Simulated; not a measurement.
# Ba2Zn2F8P, r2SCAN: a self-consistent calculation at fixed positions

Program: an electronic-structure code (development build), plane waves with its own PAW datasets. The cell is a crystal's, with a point defect. It was generated, and needn't be a real material.

## Input

Lengths are in Å, energies in eV and positions fractional. Keys for the starting density, mixing and convergence are left out.

```yaml
crystal:
  lattice:
    - [4.411128, -0.013624, -0.04052]
    - [2.229156, -7.344461, -0.039973]
    - [0.056427, -0.015853, -6.233696]
  atoms:
    - { symbol: Ba, position: [0.852143, 0.292175, 0.515318] }
    - { symbol: Ba, position: [0.10616, 0.711707, 0.053945] }
    - { symbol: Zn, position: [0.387125, 0.175807, 0.995617] }
    - { symbol: Zn, position: [0.564266, 0.814234, 0.48849] }
    - { symbol: F, position: [0.306408, 0.392214, 0.780107] }
    - { symbol: F, position: [0.678214, 0.610806, 0.297731] }
    - { symbol: F, position: [0.334928, 0.352077, 0.26892] }
    - { symbol: F, position: [0.640373, 0.667965, 0.74547] }
    - { symbol: F, position: [0.445492, 0.052807, 0.682178] }
    - { symbol: F, position: [0.546084, 0.952488, 0.187057] }
    - { symbol: F, position: [0.931529, 0.152484, 0.963478] }
    - { symbol: F, position: [0.062911, 0.873686, 0.46559] }
    - { symbol: P, position: [0.221716, 0.033519, 0.198989] }
kpoints:
  mp_grid: { grid: [4, 3, 3], shift: [0.0, 0.5, 0.5] }
magnetization:
  spin_polarized: false
scf:
  occupations: { method: fermi_dirac }
  lower_state_search: "off"
hamiltonian:
  pseudopotentials: { kind: paw }
  xc: r2scan
total_charge: -2
basis:
  ecutwfc: 500
```

## Result

- Free energy: -25804.5973 eV per cell, -1984.9690 eV per atom (its zero depends on the PAW datasets)
- Energy extrapolated to zero smearing: -25804.5578 eV per cell
- Valence electrons: 107
- k-points at the start of the run: 19
- Spin: not polarised

Electrons near each atom are the smooth valence density's integral over a sphere (radii in Å: Ba 1.40, Zn 1.40, F 0.96, P 1.39). The spheres may overlap, only waves up to 11 Å⁻¹ are summed, and the values aren't ionic charges.

| Atom | Electrons |
|---|---|
| Ba 1 | 7.43 |
| Ba 2 | 7.49 |
| Zn 3 | 12.07 |
| Zn 4 | 11.75 |
| F 5 | 6.75 |
| F 6 | 6.79 |
| F 7 | 6.76 |
| F 8 | 6.75 |
| F 9 | 6.75 |
| F 10 | 7.16 |
| F 11 | 6.78 |
| F 12 | 6.74 |
| P 13 | 8.13 |

Long-wave Fourier components of the smooth valence density, as its integral over the cell times exp(-iG·r), in electrons:

| h k l | d, Å | Re | Im |
|---|---|---|---|
| 0 1 0 | 7.338 | 13.2 | -1.06 |
| 0 0 1 | 6.233 | -1.04 | -5.75 |
| 0 1 1 | 4.762 | 7.64 | -19.3 |
| 0 1 -1 | 4.738 | -3.75 | -13.8 |
| 1 1 0 | 4.231 | -19.8 | -6.51 |
| 1 0 0 | 4.217 | -20.3 | -5.82 |
| 0 2 0 | 3.669 | -12.6 | -1.11 |
| 1 1 1 | 3.532 | -2.72 | 12.9 |
| 1 0 1 | 3.519 | 3.00 | -13.9 |
| 1 1 -1 | 3.470 | -2.45 | 13.7 |
| 1 0 -1 | 3.467 | 3.20 | -11.0 |
| 1 2 0 | 3.286 | 6.87 | -3.00 |
| 1 -1 0 | 3.265 | 12.0 | -0.95 |
| 0 2 1 | 3.169 | 6.97 | -25.1 |

This state isn't known to be the ground state.
